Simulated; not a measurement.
# Na3Te3O3Mo, HSE06: a self-consistent calculation at fixed positions

Program: an electronic-structure code (development build), plane waves with its own PAW datasets. The cell is a known structure type with other elements put in, at an estimated volume. It was generated, and needn't be a real material.

## Input

Lengths are in Å, energies in eV and positions fractional. Keys for the starting density, mixing and convergence are left out.

```yaml
crystal:
  lattice:
    - [0.0, -3.636344, 5.231342]
    - [3.072575, -1.94481, -5.231342]
    - [6.605198, 0.0, 0.0]
  atoms:
    - { symbol: Na, position: [0.2275, 0.455, 0.3175] }
    - { symbol: Te, position: [0.8246, 0.9566, 0.6908] }
    - { symbol: Te, position: [0.3526, 0.1772, 0.6908] }
    - { symbol: Te, position: [0.132, 0.4846, 0.6908] }
    - { symbol: O, position: [0.2542, 0.1548, 0.1533] }
    - { symbol: O, position: [0.6919, 0.9461, 0.1533] }
    - { symbol: O, position: [0.9006, 0.5925, 0.1533] }
    - { symbol: Mo, position: [0.0, 0.0, 0.0] }
    - { symbol: Na, position: [0.7349, 0.4698, 0.7953] }
    - { symbol: Na, position: [0.51, 0.02, 0.47] }
kpoints:
  mp_grid: { grid: [2, 3, 2], shift: [0, 0, 0] }
magnetization:
  spin_polarized: false
scf:
  occupations: { method: fermi_dirac }
hamiltonian:
  pseudopotentials: { kind: paw }
  xc: hse06
basis:
  ecutwfc: 420
```

## Result

The hybrid ran on the mesh above. Its free energy and density were then corrected to a 4×4×4 mesh, by adding the change that a PBE run showed between the two meshes.

- Free energy: -32064.9351 eV per cell, -3206.4935 eV per atom (its zero depends on the PAW datasets)
- Valence electrons: 107
- k-points at the start of the run: 8
- Spin: not polarised

Electrons near each atom are the smooth valence density's integral over a sphere (radii in Å: Na 1.40, Te 1.40, O 0.95, Mo 1.40). The spheres may overlap, only waves up to 11 Å⁻¹ are summed, and the values aren't ionic charges.

| Atom | Electrons |
|---|---|
| Na 1 | 8.51 |
| Te 2 | 14.44 |
| Te 3 | 14.44 |
| Te 4 | 14.44 |
| O 5 | 5.54 |
| O 6 | 5.54 |
| O 7 | 5.54 |
| Mo 8 | 13.36 |
| Na 9 | 8.61 |
| Na 10 | 8.63 |

Long-wave Fourier components of the smooth valence density, as its integral over the cell times exp(-iG·r), in electrons:

| h k l | d, Å | Re | Im |
|---|---|---|---|
| 0 0 1 | 5.486 | -2.47 | 22.2 |
| 0 1 1 | 5.231 | 12.8 | 5.04 |
| 1 0 0 | 5.231 | 12.8 | -5.04 |
| 1 -1 0 | 5.231 | 12.8 | 5.04 |
| 1 0 1 | 4.583 | 11.8 | 13.3 |
| 1 -1 -1 | 4.583 | 11.8 | -13.3 |
| 0 1 0 | 4.583 | 11.8 | -13.3 |
| 0 1 2 | 3.298 | 18.2 | -4.99 |
| 1 0 -1 | 3.298 | 18.2 | 4.98 |
| 1 -1 1 | 3.298 | 18.2 | -4.99 |
| 1 -2 -1 | 3.186 | 11.0 | -10.7 |
| 2 -1 0 | 3.186 | 11.0 | 10.7 |
| 1 1 1 | 3.186 | 11.0 | -10.7 |
| 1 0 2 | 2.827 | -3.73 | -4.12 |

This state isn't known to be the ground state.
